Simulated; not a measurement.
# Nb2MnSiTe4, LDA with spin-orbit coupling: a self-consistent calculation at fixed positions

Program: an electronic-structure code (development build), plane waves with its own PAW datasets. The cell is a known structure type with other elements put in, at an estimated volume. It was generated, and needn't be a real material.

## Input

Lengths are in Å, energies in eV and positions fractional. Keys for the starting density, mixing and convergence are left out.

```yaml
crystal:
  lattice:
    - [-4.056594, 4.056594, 3.363027]
    - [4.056594, -4.056594, 3.363027]
    - [4.056594, 4.056594, -3.363027]
  atoms:
    - { symbol: Nb, position: [0.5, 0.0, 0.5] }
    - { symbol: Nb, position: [0.0, 0.5, 0.5] }
    - { symbol: Mn, position: [0.5, 0.5, 0.0] }
    - { symbol: Si, position: [0.0, 0.0, 0.0] }
    - { symbol: Te, position: [0.40448, 0.40448, 0.34576] }
    - { symbol: Te, position: [0.59552, 0.94128, 0.0] }
    - { symbol: Te, position: [0.05872, 0.05872, 0.65424] }
    - { symbol: Te, position: [0.94128, 0.59552, 0.0] }
kpoints:
  mp_grid: { grid: [4, 4, 3], shift: [0.0, 0.0, 0.5] }
magnetization:
  noncollinear: true
  spin_orbit: true
scf:
  occupations: { method: fermi_dirac }
hamiltonian:
  pseudopotentials: { kind: paw_fr }
  xc: lda
basis:
  ecutwfc: 420
```

## Result

- Free energy: -40648.6413 eV per cell, -5081.0802 eV per atom (its zero depends on the PAW datasets)
- Energy extrapolated to zero smearing: -40648.3776 eV per cell
- Valence electrons: 109
- k-points at the start of the run: 17
- Spin: spinor wavefunctions, with every site's spin moment under 0.01 μB

Electrons near each atom are the smooth valence density's integral over a sphere (radii in Å: Nb 1.40, Mn 1.40, Si 1.40, Te 1.40). The spheres may overlap, only waves up to 11 Å⁻¹ are summed, and the values aren't ionic charges.

| Atom | Electrons |
|---|---|
| Nb 1 | 10.88 |
| Nb 2 | 10.88 |
| Mn 3 | 14.28 |
| Si 4 | 3.43 |
| Te 5 | 14.10 |
| Te 6 | 14.10 |
| Te 7 | 14.10 |
| Te 8 | 14.10 |

Long-wave Fourier components of the smooth valence density, as its integral over the cell times exp(-iG·r), in electrons:

| h k l | d, Å | Re | Im |
|---|---|---|---|
| 0 0 1 | 5.737 | 6.76 | 0.00 |
| 1 -1 0 | 5.737 | 6.76 | 0.00 |
| 0 1 0 | 5.178 | -7.76 | 0.00 |
| 0 1 -1 | 5.178 | -7.76 | 0.00 |
| 1 0 0 | 5.178 | -7.76 | 0.00 |
| 1 0 -1 | 5.178 | -7.76 | 0.00 |
| 1 -1 1 | 4.057 | 5.31 | 0.00 |
| 1 -1 -1 | 4.057 | 5.31 | 0.00 |
| 1 1 -1 | 3.363 | -12.7 | 0.00 |
| 0 1 1 | 3.193 | -10.8 | 28.6 |
| 0 1 -2 | 3.193 | -10.8 | 28.6 |
| 1 0 1 | 3.193 | -10.8 | 28.6 |
| 1 0 -2 | 3.193 | -10.8 | 28.6 |
| 1 -2 0 | 3.193 | -10.8 | 28.6 |

A later search on this cell and these settings reached a lower state, so the state above isn't the ground state.
